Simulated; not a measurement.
# CoS4Mo2, PBE: a self-consistent calculation at fixed positions

Program: an electronic-structure code (development build), plane waves with its own PAW datasets. The cell is strained, with displaced atoms. It was generated, and needn't be a real material.

## Input

Lengths are in Å, energies in eV and positions fractional. Keys for the starting density, mixing and convergence are left out.

```yaml
crystal:
  lattice:
    - [-0.003327, 3.323888, -0.023959]
    - [3.73403, -1.703437, 5.243395]
    - [2.879025, 0.034847, -5.23079]
  atoms:
    - { symbol: Co, position: [0.988129, 0.986147, 0.003645], spin: 3, spin_axis: [-0.4963, 0.12546, -0.85904] }
    - { symbol: S, position: [0.368677, 0.72727, 0.996414] }
    - { symbol: S, position: [0.639493, 0.272886, 0.945074] }
    - { symbol: S, position: [0.173977, 0.235077, 0.446981] }
    - { symbol: S, position: [0.88194, 0.742748, 0.564274] }
    - { symbol: Mo, position: [0.203661, 0.486779, 0.252276], spin: 2, spin_axis: [-0.78592, -0.587, 0.1943] }
    - { symbol: Mo, position: [0.802487, 0.492071, 0.666359], spin: 2, spin_axis: [-0.4742, -0.67333, -0.56724] }
kpoints:
  mp_grid: { grid: [6, 3, 4], shift: [0.0, 0.5, 0.5] }
magnetization:
  noncollinear: true
  spin_orbit: false
scf:
  occupations: { method: fermi_dirac }
hamiltonian:
  pseudopotentials: { kind: paw }
  xc: pbe
basis:
  ecutwfc: 420
```

## Result

- Free energy: -18648.1859 eV per cell, -2664.0266 eV per atom (its zero depends on the PAW datasets)
- Energy extrapolated to zero smearing: -18648.1045 eV per cell
- Valence electrons: 69
- k-points at the start of the run: 72
- Spin: spinor wavefunctions
- Total spin moment of the cell: about (-0.8, 0.2, -1.3) μB

Electrons near each atom are the smooth valence density's integral over a sphere (radii in Å: Co 1.39, S 1.32, Mo 1.40). The spheres may overlap, only waves up to 11 Å⁻¹ are summed, and the values aren't ionic charges. The spin moments are the program's own, under a smooth weight round each atom that overlaps its neighbours', so an atom can show some of a neighbour's spin and they needn't add up to the total.

| Atom | Electrons | Spin moment (x, y, z), μB |
|---|---|---|
| Co 1 | 16.62 | -0.69, 0.17, -1.19 |
| S 2 | 5.54 | -0.03, 0.01, -0.05 |
| S 3 | 5.51 | -0.02, 0.00, -0.03 |
| S 4 | 5.68 | -0.01, 0.00, -0.02 |
| S 5 | 6.05 | -0.01, 0.00, -0.02 |
| Mo 6 | 12.84 | -0.01, 0.00, -0.01 |
| Mo 7 | 13.47 | 0.01, 0.00, 0.01 |

Long-wave Fourier components of the smooth valence density, as its integral over the cell times exp(-iG·r), in electrons:

| h k l | d, Å | Re | Im |
|---|---|---|---|
| 0 1 0 | 5.792 | -8.99 | -0.19 |
| 0 0 1 | 5.382 | 9.70 | 0.05 |
| 0 1 -1 | 5.231 | 21.7 | 1.29 |
| 0 1 1 | 3.295 | 15.0 | 2.10 |
| 1 -1 0 | 3.202 | 8.91 | -0.84 |
| 0 2 -1 | 3.191 | 7.96 | 5.03 |
| 1 0 0 | 3.187 | 17.6 | 0.42 |
| 0 1 -2 | 2.983 | 18.6 | -3.61 |
| 1 -1 1 | 2.918 | 22.1 | 2.47 |
| 0 2 0 | 2.896 | 17.3 | 3.50 |
| 1 0 -1 | 2.889 | 20.3 | -1.45 |
| 0 0 2 | 2.691 | 8.59 | -5.12 |
| 1 0 1 | 2.616 | -7.57 | -2.32 |
| 0 2 -2 | 2.615 | -4.75 | 7.21 |

This state isn't known to be the ground state.
